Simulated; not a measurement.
# O6Cu3LuBa2, r2SCAN: a self-consistent calculation at fixed positions

Program: an electronic-structure code (development build), plane waves with its own PAW datasets. The cell is a slab in vacuum. It was generated, and needn't be a real material.

## Input

Lengths are in Å, energies in eV and positions fractional. Keys for the starting density, mixing and convergence are left out.

```yaml
crystal:
  lattice:
    - [3.924441, 0.0, 0.0]
    - [0.06696, -3.820019, 0.0]
    - [0.0, 0.0, 19.099651]
  atoms:
    - { symbol: O, position: [0.019367, 0.031672, 0.268862] }
    - { symbol: O, position: [0.9856, 0.999879, 0.078016] }
    - { symbol: Cu, position: [0.010787, 0.041549, 0.402125] }
    - { symbol: Cu, position: [0.059915, 0.04482, 0.576547] }
    - { symbol: Lu, position: [0.528076, 0.533972, 0.490967] }
    - { symbol: Ba, position: [0.54775, 0.511658, 0.29952] }
    - { symbol: Ba, position: [0.485128, 0.515179, 0.04973] }
    - { symbol: Cu, position: [0.02987, 0.005633, 0.176389] }
    - { symbol: O, position: [0.525592, 0.043584, 0.412276] }
    - { symbol: O, position: [0.008756, 0.532952, 0.416989] }
    - { symbol: O, position: [0.524013, 0.056753, 0.561498] }
    - { symbol: O, position: [0.02644, 0.538244, 0.567989] }
kpoints:
  mp_grid: { grid: [5, 5, 1], shift: [0.0, 0.5, 0.0] }
magnetization:
  spin_polarized: false
scf:
  occupations: { method: fermi_dirac }
  lower_state_search: "off"
hamiltonian:
  pseudopotentials: { kind: paw }
  xc: r2scan
basis:
  ecutwfc: 500
```

## Result

- Free energy: -49984.6347 eV per cell, -4165.3862 eV per atom (its zero depends on the PAW datasets)
- Energy extrapolated to zero smearing: -49984.5802 eV per cell
- Valence electrons: 138
- k-points at the start of the run: 13
- Spin: not polarised

Electrons near each atom are the smooth valence density's integral over a sphere (radii in Å: O 0.95, Cu 1.40, Lu 1.40, Ba 1.40). The spheres may overlap, only waves up to 11 Å⁻¹ are summed, and the values aren't ionic charges.

| Atom | Electrons |
|---|---|
| O 1 | 5.67 |
| O 2 | 5.63 |
| Cu 3 | 19.14 |
| Cu 4 | 19.04 |
| Lu 5 | 22.86 |
| Ba 6 | 7.38 |
| Ba 7 | 7.34 |
| Cu 8 | 19.09 |
| O 9 | 5.71 |
| O 10 | 5.72 |
| O 11 | 5.68 |
| O 12 | 5.66 |

Long-wave Fourier components of the smooth valence density, as its integral over the cell times exp(-iG·r), in electrons:

| h k l | d, Å | Re | Im |
|---|---|---|---|
| 0 0 1 | 19.100 | -58.9 | -42.7 |
| 0 0 2 | 9.550 | 40.3 | -11.6 |
| 0 0 3 | 6.367 | -27.4 | -2.73 |
| 0 0 4 | 4.775 | -3.01 | -5.43 |
| 1 0 0 | 3.924 | 27.8 | -5.14 |
| 1 0 1 | 3.844 | 1.73 | -16.1 |
| 1 0 -1 | 3.844 | 0.17 | 17.0 |
| 0 1 0 | 3.820 | 27.6 | -6.01 |
| 0 0 5 | 3.820 | 22.5 | 6.68 |
| 0 1 1 | 3.746 | 0.09 | -12.5 |
| 0 1 -1 | 3.746 | 2.43 | 20.8 |
| 1 0 2 | 3.629 | -24.0 | -13.8 |
| 1 0 -2 | 3.629 | -8.98 | 15.9 |
| 0 1 2 | 3.547 | -16.4 | -14.1 |

This state isn't known to be the ground state.
